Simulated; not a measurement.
# PtSnHf, r2SCANh: a self-consistent calculation at fixed positions

Program: an electronic-structure code (development build), plane waves with its own PAW datasets. The cell matches entry 1522662 of the Crystallography Open Database, at 1.033 times its volume per atom.

## Input

Lengths are in Å, energies in eV and positions fractional. Keys for the starting density, mixing and convergence are left out.

```yaml
crystal:
  lattice:
    - [0.0, 3.188906, 3.188906]
    - [3.188906, 0.0, 3.188906]
    - [3.188906, 3.188906, 0.0]
  atoms:
    - { symbol: Pt, position: [0.5, 0.5, 0.5] }
    - { symbol: Sn, position: [0.0, 0.0, 0.0] }
    - { symbol: Hf, position: [0.25, 0.25, 0.25] }
kpoints:
  mp_grid: { grid: [3, 3, 3], shift: [0, 0, 0] }
magnetization:
  spin_polarized: false
scf:
  occupations: { method: fermi_dirac }
hamiltonian:
  pseudopotentials: { kind: paw }
  xc: r2scanh
basis:
  ecutwfc: 500
```

## Result

The hybrid ran on the mesh above. Its free energy and density were then corrected to a 5×5×5 mesh, by adding the change that an r2SCAN run showed between the two meshes.

- Free energy: -34305.9962 eV per cell, -11435.3321 eV per atom (its zero depends on the PAW datasets)
- Valence electrons: 58
- k-points at the start of the run: 4
- Spin: not polarised

Electrons near each atom are the smooth valence density's integral over a sphere (radii in Å: Pt 1.40, Sn 1.40, Hf 1.40). The spheres may overlap, only waves up to 11 Å⁻¹ are summed, and the values aren't ionic charges.

| Atom | Electrons |
|---|---|
| Pt 1 | 17.06 |
| Sn 2 | 12.49 |
| Hf 3 | 24.15 |

Long-wave Fourier components of the smooth valence density, as its integral over the cell times exp(-iG·r), in electrons:

| h k l | d, Å | Re | Im |
|---|---|---|---|
| 1 1 1 | 3.682 | -3.26 | 19.5 |
| 0 0 1 | 3.682 | -3.26 | -19.5 |
| 0 1 0 | 3.682 | -3.26 | -19.5 |
| 1 0 0 | 3.682 | -3.26 | -19.5 |
| 0 1 1 | 3.189 | 2.02 | 0.00 |
| 1 0 1 | 3.189 | 2.02 | 0.00 |
| 1 1 0 | 3.189 | 2.02 | 0.00 |
| 1 1 2 | 2.255 | 27.6 | 0.00 |
| 1 2 1 | 2.255 | 27.6 | 0.00 |
| 1 -1 0 | 2.255 | 27.6 | 0.00 |
| 2 1 1 | 2.255 | 27.6 | 0.00 |
| 0 1 -1 | 2.255 | 27.6 | 0.00 |
| 1 0 -1 | 2.255 | 27.6 | 0.00 |
| 0 1 2 | 1.923 | -0.97 | 11.5 |

This state isn't known to be the ground state.
